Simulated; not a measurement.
# Co12Ir4, PBE: a self-consistent calculation at fixed positions

Program: an electronic-structure code (development build), plane waves with its own PAW datasets. The cell is disordered. It was generated, and needn't be a real material.

## Input

Lengths are in Å, energies in eV and positions fractional. Keys for the starting density, mixing and convergence are left out.

```yaml
crystal:
  lattice:
    - [6.318506, -0.011885, -0.484828]
    - [-0.413803, 6.558967, -3.167233]
    - [0.339807, 0.788938, 4.393248]
  atoms:
    - { symbol: Co, position: [0.100394, 0.949781, 0.271598] }
    - { symbol: Co, position: [0.178045, 0.067352, 0.803891] }
    - { symbol: Co, position: [0.512367, 0.201987, 0.896183] }
    - { symbol: Co, position: [0.753495, 0.685765, 0.173884] }
    - { symbol: Co, position: [0.087936, 0.635618, 0.981971] }
    - { symbol: Co, position: [0.705542, 0.399742, 0.286377] }
    - { symbol: Co, position: [0.413708, 0.775011, 0.125585] }
    - { symbol: Co, position: [0.615683, 0.930989, 0.547326] }
    - { symbol: Co, position: [0.68846, 0.973933, 0.065857] }
    - { symbol: Co, position: [0.799314, 0.695374, 0.678972] }
    - { symbol: Co, position: [0.040354, 0.44454, 0.48618] }
    - { symbol: Co, position: [0.342288, 0.456852, 0.21092] }
    - { symbol: Ir, position: [0.49242, 0.48846, 0.737711] }
    - { symbol: Ir, position: [0.396277, 0.167129, 0.380855] }
    - { symbol: Ir, position: [0.291421, 0.746405, 0.612768] }
    - { symbol: Ir, position: [0.87377, 0.249274, 0.773911] }
kpoints:
  mp_grid: { grid: [3, 3, 4], shift: [0.0, 0.0, 0.0] }
magnetization:
  spin_polarized: false
scf:
  occupations: { method: fermi_dirac }
  lower_state_search: "off"
hamiltonian:
  pseudopotentials: { kind: paw }
  xc: pbe
basis:
  ecutwfc: 420
```

## Result

- Free energy: -109244.9644 eV per cell, -6827.8103 eV per atom (its zero depends on the PAW datasets)
- Energy extrapolated to zero smearing: -109244.4008 eV per cell
- Valence electrons: 272
- k-points at the start of the run: 19
- Spin: not polarised

Electrons near each atom are the smooth valence density's integral over a sphere (radii in Å: Co 1.39, Ir 1.40). The spheres may overlap, only waves up to 11 Å⁻¹ are summed, and the values aren't ionic charges.

| Atom | Electrons |
|---|---|
| Co 1 | 16.78 |
| Co 2 | 16.94 |
| Co 3 | 17.82 |
| Co 4 | 17.27 |
| Co 5 | 17.11 |
| Co 6 | 17.22 |
| Co 7 | 17.65 |
| Co 8 | 17.34 |
| Co 9 | 17.02 |
| Co 10 | 17.11 |
| Co 11 | 16.94 |
| Co 12 | 17.44 |
| Ir 13 | 16.44 |
| Ir 14 | 16.33 |
| Ir 15 | 16.33 |
| Ir 16 | 15.87 |

Long-wave Fourier components of the smooth valence density, as its integral over the cell times exp(-iG·r), in electrons:

| h k l | d, Å | Re | Im |
|---|---|---|---|
| 0 1 0 | 7.018 | -6.12 | 16.5 |
| 1 0 0 | 6.335 | -26.6 | 1.68 |
| 1 -1 0 | 4.764 | -6.54 | -11.6 |
| 1 1 0 | 4.643 | -11.2 | 4.67 |
| 0 0 1 | 4.308 | 6.33 | -6.15 |
| 0 1 -1 | 4.218 | -3.83 | -0.03 |
| 1 0 -1 | 3.573 | -4.60 | -7.43 |
| 1 0 1 | 3.551 | -8.78 | 11.0 |
| 1 -1 1 | 3.526 | -0.96 | -9.53 |
| 0 2 0 | 3.509 | 4.67 | -2.94 |
| 1 1 -1 | 3.497 | 9.83 | 19.3 |
| 0 1 1 | 3.293 | 17.4 | 13.0 |
| 0 2 -1 | 3.176 | -48.0 | -6.50 |
| 2 0 0 | 3.167 | -11.5 | -13.0 |

This state isn't known to be the ground state.
